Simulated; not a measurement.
# F6AuO2, PBE: a self-consistent calculation at fixed positions

Program: an electronic-structure code (development build), plane waves with its own PAW datasets. The cell is strained, with displaced atoms. It was generated, and needn't be a real material.

## Input

Lengths are in Å, energies in eV and positions fractional. Keys for the starting density, mixing and convergence are left out.

```yaml
crystal:
  lattice:
    - [4.950523, -0.007345, 0.000309]
    - [-1.05293, 4.859106, -0.007746]
    - [-0.053684, -1.023492, 4.930829]
  atoms:
    - { symbol: F, position: [0.299739, 0.95651, 0.205608] }
    - { symbol: F, position: [0.697274, 0.046551, 0.794649] }
    - { symbol: Au, position: [0.00202, 0.998855, 0.998355] }
    - { symbol: F, position: [0.224471, 0.332713, 0.918704] }
    - { symbol: F, position: [0.780005, 0.685897, 0.095974] }
    - { symbol: O, position: [0.451224, 0.576101, 0.450975] }
    - { symbol: O, position: [0.54727, 0.425309, 0.555937] }
    - { symbol: F, position: [0.095115, 0.784245, 0.682323] }
    - { symbol: F, position: [0.925213, 0.247477, 0.321708] }
kpoints:
  mp_grid: { grid: [4, 4, 4], shift: [0.0, 0.5, 0.0] }
magnetization:
  spin_polarized: false
scf:
  occupations: { method: fermi_dirac }
  lower_state_search: "off"
hamiltonian:
  pseudopotentials: { kind: paw }
  xc: pbe
basis:
  ecutwfc: 420
```

## Result

- Free energy: -19118.3780 eV per cell, -2124.2642 eV per atom (its zero depends on the PAW datasets)
- Energy extrapolated to zero smearing: -19118.2632 eV per cell
- Valence electrons: 73
- k-points at the start of the run: 32
- Spin: not polarised

Electrons near each atom are the smooth valence density's integral over a sphere (radii in Å: F 0.96, Au 1.40, O 0.95). The spheres may overlap, only waves up to 11 Å⁻¹ are summed, and the values aren't ionic charges.

| Atom | Electrons |
|---|---|
| F 1 | 6.69 |
| F 2 | 6.67 |
| Au 3 | 18.98 |
| F 4 | 6.65 |
| F 5 | 6.68 |
| O 6 | 5.88 |
| O 7 | 5.88 |
| F 8 | 6.69 |
| F 9 | 6.63 |

Long-wave Fourier components of the smooth valence density, as its integral over the cell times exp(-iG·r), in electrons:

| h k l | d, Å | Re | Im |
|---|---|---|---|
| 0 0 1 | 4.929 | 14.5 | -0.08 |
| 1 0 0 | 4.829 | 14.5 | -1.00 |
| 0 1 0 | 4.755 | 14.0 | 0.19 |
| 0 1 -1 | 3.837 | 19.7 | -0.69 |
| 1 -1 0 | 3.835 | 17.9 | -0.06 |
| 1 0 -1 | 3.548 | 17.4 | 0.40 |
| 1 0 1 | 3.359 | 16.5 | -0.80 |
| 1 -1 1 | 3.223 | 12.9 | -0.01 |
| 0 1 1 | 3.118 | 16.5 | 1.00 |
| 1 1 0 | 3.068 | 15.3 | -0.37 |
| 1 -1 -1 | 2.863 | 13.9 | 0.19 |
| 1 1 -1 | 2.825 | 11.6 | -0.87 |
| 0 0 2 | 2.465 | 4.88 | -0.28 |
| 1 1 1 | 2.429 | -25.0 | 2.90 |

This state isn't known to be the ground state.
